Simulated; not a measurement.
# BaSm2CoO5, PBE +U: a self-consistent calculation at fixed positions

Program: an electronic-structure code (development build), plane waves with its own PAW datasets. The cell is strained, with displaced atoms. It was generated, and needn't be a real material.

## Input

Lengths are in Å, energies in eV and positions fractional. Keys for the starting density, mixing and convergence are left out.

```yaml
crystal:
  lattice:
    - [-0.022555, 5.978678, 0.062862]
    - [3.915606, -0.014474, -0.043997]
    - [2.01449, 2.919789, -6.049534]
  atoms:
    - { symbol: Ba, position: [0.010659, 0.020937, 0.985273] }
    - { symbol: Sm, position: [0.708559, 0.207691, 0.587932], spin: 5.0 }
    - { symbol: Sm, position: [0.28047, 0.80241, 0.416607], spin: 5.0 }
    - { symbol: Co, position: [0.504258, 0.47831, 0.008565], spin: 3.0 }
    - { symbol: O, position: [0.507693, 0.997658, 0.999989] }
    - { symbol: O, position: [0.125903, 0.373234, 0.299137] }
    - { symbol: O, position: [0.587666, 0.327751, 0.295106] }
    - { symbol: O, position: [0.899488, 0.662184, 0.70839] }
    - { symbol: O, position: [0.389088, 0.657711, 0.697193] }
kpoints:
  mp_grid: { grid: [4, 5, 3], shift: [0.0, 0.5, 0.0] }
magnetization:
  spin_polarized: true
scf:
  occupations: { method: fermi_dirac }
hamiltonian:
  pseudopotentials: { kind: paw }
  xc: pbe
  hubbard:
    projectors: all-electron-ortho-atomic
    sites:
      - { species: Co, l: d, u_eff: 1.56 }
      - { species: Sm, l: f, u_eff: 4.3 }
basis:
  ecutwfc: 420
```

## Result

- Free energy: -30409.2123 eV per cell, -3378.8014 eV per atom (its zero depends on the PAW datasets)
- Energy extrapolated to zero smearing: -30409.1878 eV per cell
- Valence electrons: 89
- k-points at the start of the run: 31
- Spin: collinear
- Total spin moment of the cell: about 13.1 μB

Electrons near each atom are the smooth valence density's integral over a sphere (radii in Å: Ba 1.40, Sm 1.40, Co 1.39, O 0.95). The spheres may overlap, only waves up to 11 Å⁻¹ are summed, and the values aren't ionic charges. The spin moments are the program's own, from other spheres that don't overlap.

| Atom | Electrons | Spin moment, μB |
|---|---|---|
| Ba 1 | 7.33 | 0.00 |
| Sm 2 | 13.59 | 4.99 |
| Sm 3 | 13.72 | 4.86 |
| Co 4 | 16.51 | 2.38 |
| O 5 | 5.70 | 0.10 |
| O 6 | 5.62 | 0.01 |
| O 7 | 5.61 | 0.03 |
| O 8 | 5.62 | 0.01 |
| O 9 | 5.61 | 0.01 |

Long-wave Fourier components of the smooth valence density, as its integral over the cell times exp(-iG·r), in electrons:

| h k l | d, Å | Re | Im |
|---|---|---|---|
| 0 0 1 | 6.057 | -0.96 | 0.15 |
| 1 0 0 | 5.405 | -20.3 | -1.35 |
| 1 0 1 | 5.317 | -22.1 | 3.39 |
| 0 1 1 | 3.750 | -11.6 | -1.15 |
| 0 1 0 | 3.701 | -9.16 | -2.13 |
| 1 0 -1 | 3.379 | 0.44 | -0.50 |
| 1 0 2 | 3.314 | 0.96 | 3.24 |
| 1 -1 0 | 3.286 | -7.18 | -2.79 |
| 1 1 1 | 3.264 | -4.85 | 0.66 |
| 0 0 2 | 3.028 | 13.4 | -0.92 |
| 2 0 1 | 2.989 | 19.5 | -0.86 |
| 1 -1 -1 | 2.925 | 26.1 | -0.44 |
| 1 1 2 | 2.882 | 24.6 | -3.63 |
| 1 1 0 | 2.865 | 24.7 | 3.50 |

This state isn't known to be the ground state. An open f shell has many self-consistent states, and a run often ends in a higher one.
